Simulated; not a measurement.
# Cu2F4, PBE +U with spin-orbit coupling: a self-consistent calculation at fixed positions

Program: an electronic-structure code (development build), plane waves with its own PAW datasets. The cell is a known structure type with other elements put in, at an estimated volume. It was generated, and needn't be a real material.

## Input

Lengths are in Å, energies in eV and positions fractional. Keys for the starting density, mixing and convergence are left out.

```yaml
crystal:
  lattice:
    - [4.78569807, 0.0, 0.0]
    - [0.0, 4.78569807, 0.0]
    - [0.0, 0.0, 3.14588665]
  atoms:
    - { symbol: Cu, position: [0.0, 0.0, 0.0] }
    - { symbol: Cu, position: [0.5, 0.5, 0.5] }
    - { symbol: F, position: [0.304, 0.304, 0.0] }
    - { symbol: F, position: [0.696, 0.696, 0.0] }
    - { symbol: F, position: [0.804, 0.196, 0.5] }
    - { symbol: F, position: [0.196, 0.804, 0.5] }
kpoints:
  mp_grid: { grid: [4, 4, 6], shift: [0.5, 0.5, 0.5] }
magnetization:
  noncollinear: true
  spin_orbit: true
scf:
  occupations: { method: fermi_dirac, width: 0.0406 }
hamiltonian:
  pseudopotentials: { kind: paw_fr }
  xc: pbe
  hubbard:
    projectors: all-electron-ortho-atomic
    sites: [{ species: Cu, l: d, u_eff: 3.42 }]
basis:
  ecutwfc: 420
```

## Result

- Free energy: -16480.2496 eV per cell, -2746.7083 eV per atom (its zero depends on the PAW datasets)
- Energy extrapolated to zero smearing: -16480.2312 eV per cell
- Valence electrons: 66
- k-points at the start of the run: 9
- Spin: spinor wavefunctions, with every site's spin moment under 0.01 μB

Electrons near each atom are the smooth valence density's integral over a sphere (radii in Å: Cu 1.40, F 0.96). The spheres may overlap, only waves up to 11 Å⁻¹ are summed, and the values aren't ionic charges.

| Atom | Electrons |
|---|---|
| Cu 1 | 18.54 |
| Cu 2 | 18.54 |
| F 3 | 6.69 |
| F 4 | 6.69 |
| F 5 | 6.69 |
| F 6 | 6.69 |

Eigenvalues of the Hubbard occupation matrices (spin and orbital together):

- Cu 1 3d: 0.73 0.73 0.95 0.95 0.99 0.99 1.00 1.00 1.00 1.00
- Cu 2 3d: 0.73 0.73 0.95 0.95 0.99 0.99 1.00 1.00 1.00 1.00

Long-wave Fourier components of the smooth valence density, as its integral over the cell times exp(-iG·r), in electrons:

| h k l | d, Å | Re | Im |
|---|---|---|---|
| 1 1 0 | 3.384 | 32.7 | 0.00 |
| 1 -1 0 | 3.384 | 32.7 | 0.00 |
| 0 1 1 | 2.629 | 20.4 | 0.00 |
| 0 1 -1 | 2.629 | 20.4 | 0.00 |
| 1 0 1 | 2.629 | 20.4 | 0.00 |
| 1 0 -1 | 2.629 | 20.4 | 0.00 |
| 0 2 0 | 2.393 | 11.2 | 0.00 |
| 2 0 0 | 2.393 | 11.2 | 0.00 |
| 1 1 1 | 2.304 | -16.2 | 0.00 |
| 1 1 -1 | 2.304 | -16.2 | 0.00 |
| 1 -1 1 | 2.304 | 16.2 | 0.00 |
| 1 -1 -1 | 2.304 | 16.2 | 0.00 |
| 1 2 0 | 2.140 | 10.1 | 0.00 |
| 1 -2 0 | 2.140 | -10.1 | 0.00 |

A later search on this cell and these settings reached a state 154 meV per atom lower, so the state above isn't the ground state.
